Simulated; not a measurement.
# Cs2FeF6Na, a composed functional: a self-consistent calculation at fixed positions

Program: an electronic-structure code (development build), plane waves with its own PAW datasets. The cell is a slab in vacuum. It was generated, and needn't be a real material.

## Input

Lengths are in Å, energies in eV and positions fractional. Keys for the starting density, mixing and convergence are left out.

```yaml
crystal:
  lattice:
    - [10.465658, 0.0, 0.0]
    - [-1.704985, 5.829442, 0.0]
    - [0.0, 0.0, 13.693089]
  atoms:
    - { symbol: Cs, position: [0.092846, 0.316812, 0.060383] }
    - { symbol: Cs, position: [0.382263, 0.983434, 0.158324] }
    - { symbol: Fe, position: [0.741067, 0.174349, 0.107091] }
    - { symbol: F, position: [0.866433, 0.406934, 0.138633] }
    - { symbol: F, position: [0.84738, 0.009075, 0.149714] }
    - { symbol: F, position: [0.62736, 0.868141, 0.048537] }
    - { symbol: F, position: [0.61612, 0.320296, 0.041388] }
    - { symbol: F, position: [0.37087, 0.499903, 0.169707] }
    - { symbol: F, position: [0.098396, 0.869747, 0.052042] }
    - { symbol: Na, position: [0.452559, 0.544105, 0.008006] }
kpoints:
  mp_grid: { grid: [2, 3, 1], shift: [0.5, 0.5, 0.0] }
magnetization:
  spin_polarized: false
scf:
  occupations: { method: fermi_dirac }
  lower_state_search: "off"
hamiltonian:
  pseudopotentials: { kind: paw }
  xc: { exchange: pbe, correlation: none }
basis:
  ecutwfc: 420
```

## Result

- Free energy: -21906.7105 eV per cell, -2190.6711 eV per atom (its zero depends on the PAW datasets)
- Energy extrapolated to zero smearing: -21906.4745 eV per cell
- Valence electrons: 85
- k-points at the start of the run: 3
- Spin: not polarised

Electrons near each atom are the smooth valence density's integral over a sphere (radii in Å: Cs 1.40, Fe 1.40, F 0.96, Na 1.40). The spheres may overlap, only waves up to 11 Å⁻¹ are summed, and the values aren't ionic charges.

| Atom | Electrons |
|---|---|
| Cs 1 | 6.66 |
| Cs 2 | 6.65 |
| Fe 3 | 16.39 |
| F 4 | 6.69 |
| F 5 | 6.63 |
| F 6 | 6.61 |
| F 7 | 6.61 |
| F 8 | 6.62 |
| F 9 | 6.58 |
| Na 10 | 8.17 |

Long-wave Fourier components of the smooth valence density, as the integral over the cell of the density times exp(-iG·r), in electrons:

| h k l | d, Å | Re | Im |
|---|---|---|---|
| 0 0 1 | 13.693 | 65.3 | -43.7 |
| 1 0 0 | 10.045 | -8.60 | 14.5 |
| 1 0 1 | 8.099 | 1.80 | 14.0 |
| 1 0 -1 | 8.099 | -15.7 | 10.5 |
| 0 0 2 | 6.846 | 23.7 | -56.8 |
| 0 1 0 | 5.829 | 3.18 | -15.5 |
| 1 -1 0 | 5.798 | -8.98 | 14.8 |
| 1 0 2 | 5.657 | 10.3 | 4.90 |
| 1 0 -2 | 5.657 | -20.5 | 4.82 |
| 0 1 1 | 5.364 | -9.04 | -16.0 |
| 0 1 -1 | 5.364 | 12.1 | -6.32 |
| 1 -1 1 | 5.339 | 3.28 | 19.6 |
| 1 -1 -1 | 5.339 | -14.2 | 1.37 |
| 2 0 0 | 5.022 | -4.91 | 2.94 |

This state isn't known to be the ground state. Spin polarisation was switched off, and a magnetic state may lie much lower.
